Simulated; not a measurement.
# Tb10Ga6, PBE: a self-consistent calculation at fixed positions

Program: an electronic-structure code (development build), plane waves with its own PAW datasets. The cell is a known structure type with other elements put in, then strained and with its atoms displaced. It was generated, and needn't be a real material.

## Input

Lengths are in Å, energies in eV and positions fractional. Keys for the starting density, mixing and convergence are left out.

```yaml
crystal:
  lattice:
    - [8.446469, -0.013116, -0.078214]
    - [-4.234593, 7.399166, 0.141587]
    - [-0.059034, 0.089316, 6.424211]
  atoms:
    - { symbol: Tb, position: [0.326977, 0.6675, 0.997371] }
    - { symbol: Tb, position: [0.663297, 0.327933, 0.502705] }
    - { symbol: Tb, position: [0.667409, 0.339139, 0.005765] }
    - { symbol: Tb, position: [0.347841, 0.676871, 0.509489] }
    - { symbol: Tb, position: [0.238426, 0.012007, 0.243159] }
    - { symbol: Tb, position: [0.239569, 0.236405, 0.756394] }
    - { symbol: Tb, position: [0.996185, 0.234754, 0.250482] }
    - { symbol: Tb, position: [0.752401, 0.996825, 0.746615] }
    - { symbol: Tb, position: [0.766153, 0.753942, 0.254102] }
    - { symbol: Tb, position: [0.999127, 0.756492, 0.759284] }
    - { symbol: Ga, position: [0.582804, 0.000143, 0.251665] }
    - { symbol: Ga, position: [0.580315, 0.59078, 0.740523] }
    - { symbol: Ga, position: [0.996237, 0.579296, 0.244811] }
    - { symbol: Ga, position: [0.415048, 0.001791, 0.754628] }
    - { symbol: Ga, position: [0.42455, 0.422385, 0.255888] }
    - { symbol: Ga, position: [0.990442, 0.413382, 0.754847] }
kpoints:
  mp_grid: { grid: [3, 3, 3], shift: [0.0, 0.5, 0.0] }
magnetization:
  spin_polarized: false
scf:
  occupations: { method: fermi_dirac }
  lower_state_search: "off"
hamiltonian:
  pseudopotentials: { kind: paw }
  xc: pbe
basis:
  ecutwfc: 420
```

## Result

- Free energy: -122092.1452 eV per cell, -7630.7591 eV per atom (its zero depends on the PAW datasets)
- Energy extrapolated to zero smearing: -122088.2926 eV per cell
- Valence electrons: 268
- k-points at the start of the run: 14
- Spin: not polarised

Electrons near each atom are the smooth valence density's integral over a sphere (radii in Å: Tb 1.40, Ga 1.40). The spheres may overlap, only waves up to 11 Å⁻¹ are summed, and the values aren't ionic charges.

| Atom | Electrons |
|---|---|
| Tb 1 | 16.98 |
| Tb 2 | 16.99 |
| Tb 3 | 16.99 |
| Tb 4 | 16.99 |
| Tb 5 | 16.88 |
| Tb 6 | 16.88 |
| Tb 7 | 16.88 |
| Tb 8 | 16.88 |
| Tb 9 | 16.88 |
| Tb 10 | 16.88 |
| Ga 11 | 12.09 |
| Ga 12 | 12.12 |
| Ga 13 | 12.09 |
| Ga 14 | 12.12 |
| Ga 15 | 12.11 |
| Ga 16 | 12.09 |

Long-wave Fourier components of the smooth valence density, as its integral over the cell times exp(-iG·r), in electrons:

| h k l | d, Å | Re | Im |
|---|---|---|---|
| 0 1 0 | 7.390 | -12.6 | 0.02 |
| 1 -1 0 | 7.341 | -12.9 | -1.88 |
| 1 0 0 | 7.324 | -14.8 | 2.08 |
| 0 0 1 | 6.421 | 1.37 | 0.91 |
| 0 1 1 | 4.915 | -3.57 | 0.36 |
| 1 -1 -1 | 4.906 | 0.48 | -0.44 |
| 1 0 -1 | 4.834 | 2.63 | -1.47 |
| 1 0 1 | 4.823 | 6.22 | -4.91 |
| 0 1 -1 | 4.782 | 1.92 | -0.66 |
| 1 -1 1 | 4.764 | -4.25 | -5.65 |
| 1 -2 0 | 4.261 | 8.75 | 1.39 |
| 1 1 0 | 4.251 | 5.54 | -3.66 |
| 2 -1 0 | 4.223 | 6.13 | -3.78 |
| 0 2 0 | 3.695 | -14.3 | -4.16 |

This state isn't known to be the ground state.
